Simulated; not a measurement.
# O6Hg3Cs6In2N2Sc6, a composed functional: a self-consistent calculation at fixed positions

Program: an electronic-structure code (development build), plane waves with its own PAW datasets. The cell is a stack of two films. It was generated, and needn't be a real material.

## Input

Lengths are in Å, energies in eV and positions fractional. Keys for the starting density, mixing and convergence are left out.

```yaml
crystal:
  lattice:
    - [4.271716, -0.025778, 0.028373]
    - [0.025778, -4.345015, -0.032104]
    - [0.201807, 0.228343, 29.828451]
  atoms:
    - { symbol: O, position: [0.3386, 0.565288, 0.051054] }
    - { symbol: O, position: [0.841431, 0.078536, 0.272231] }
    - { symbol: O, position: [0.328743, 0.617857, 0.500125] }
    - { symbol: O, position: [0.314077, 0.575211, 0.175573] }
    - { symbol: O, position: [0.838105, 0.064808, 0.400789] }
    - { symbol: O, position: [0.331253, 0.57939, 0.624607] }
    - { symbol: Hg, position: [0.356771, 0.530184, 0.111411] }
    - { symbol: Hg, position: [0.851178, 0.011784, 0.341781] }
    - { symbol: Hg, position: [0.322806, 0.574841, 0.567472] }
    - { symbol: Cs, position: [0.848604, 0.052574, 0.184807] }
    - { symbol: Cs, position: [0.351706, 0.526275, 0.404357] }
    - { symbol: Cs, position: [0.823834, 0.068347, 0.635575] }
    - { symbol: Cs, position: [0.881193, 0.090359, 0.04476] }
    - { symbol: Cs, position: [0.311763, 0.570375, 0.26397] }
    - { symbol: Cs, position: [0.834001, 0.088275, 0.494428] }
    - { symbol: In, position: [0.644753, 0.976762, 0.802993] }
    - { symbol: In, position: [0.633008, 0.947381, 0.948947] }
    - { symbol: "N", position: [0.105574, 0.427432, 0.733205] }
    - { symbol: "N", position: [0.11614, 0.465317, 0.881226] }
    - { symbol: Sc, position: [0.620736, 0.432215, 0.734409] }
    - { symbol: Sc, position: [0.614886, 0.467404, 0.881149] }
    - { symbol: Sc, position: [0.129749, 0.475811, 0.809148] }
    - { symbol: Sc, position: [0.154003, 0.42916, 0.951219] }
    - { symbol: Sc, position: [0.106409, 0.944615, 0.736926] }
    - { symbol: Sc, position: [0.105388, 0.9128, 0.879794] }
kpoints:
  mp_grid: { grid: [4, 4, 1], shift: [0.5, 0.0, 0.0] }
magnetization:
  spin_polarized: false
scf:
  occupations: { method: fermi_dirac, width: 0.0221 }
  lower_state_search: "off"
hamiltonian:
  pseudopotentials: { kind: paw }
  xc:
    exchange: { pbe: { weight: 1.0, kappa: 0.561, mu: 0.1813 } }
    correlation: lda
basis:
  ecutwfc: 420
```

## Result

- Free energy: -103965.2922 eV per cell, -4158.6117 eV per atom (its zero depends on the PAW datasets)
- Energy extrapolated to zero smearing: -103965.2847 eV per cell
- Valence electrons: 252
- k-points at the start of the run: 8
- Spin: not polarised

Electrons near each atom are the smooth valence density's integral over a sphere (radii in Å: O 0.95, Hg 1.40, Cs 1.40, In 1.40, N 1.02, Sc 1.40). The spheres may overlap, only waves up to 11 Å⁻¹ are summed, and the values aren't ionic charges.

| Atom | Electrons |
|---|---|
| O 1 | 5.73 |
| O 2 | 5.57 |
| O 3 | 5.59 |
| O 4 | 5.66 |
| O 5 | 5.78 |
| O 6 | 5.86 |
| Hg 7 | 19.24 |
| Hg 8 | 19.16 |
| Hg 9 | 19.43 |
| Cs 10 | 6.76 |
| Cs 11 | 6.74 |
| Cs 12 | 6.74 |
| Cs 13 | 6.76 |
| Cs 14 | 6.75 |
| Cs 15 | 6.74 |
| In 16 | 11.84 |
| In 17 | 11.78 |
| N 18 | 4.96 |
| N 19 | 5.13 |
| Sc 20 | 9.87 |
| Sc 21 | 9.98 |
| Sc 22 | 9.87 |
| Sc 23 | 9.70 |
| Sc 24 | 9.86 |
| Sc 25 | 10.08 |

Long-wave Fourier components of the smooth valence density, as its integral over the cell times exp(-iG·r), in electrons:

| h k l | d, Å | Re | Im |
|---|---|---|---|
| 0 0 1 | 29.824 | 15.9 | 22.9 |
| 0 0 2 | 14.912 | -7.78 | 17.9 |
| 0 0 3 | 9.941 | -11.6 | 1.58 |
| 0 0 4 | 7.456 | -18.1 | -19.7 |
| 0 0 5 | 5.965 | -9.84 | 34.3 |
| 0 0 6 | 4.971 | -23.4 | -1.34 |
| 0 1 0 | 4.344 | -19.0 | 7.98 |
| 0 1 -1 | 4.308 | -7.90 | 10.7 |
| 0 1 1 | 4.290 | -11.4 | -16.0 |
| 1 0 0 | 4.271 | -0.42 | -17.8 |
| 0 0 7 | 4.261 | -6.20 | -6.78 |
| 1 0 1 | 4.236 | 4.71 | -6.94 |
| 1 0 -1 | 4.220 | -13.6 | -4.03 |
| 0 1 -2 | 4.188 | -26.5 | -31.4 |

This state isn't known to be the ground state.
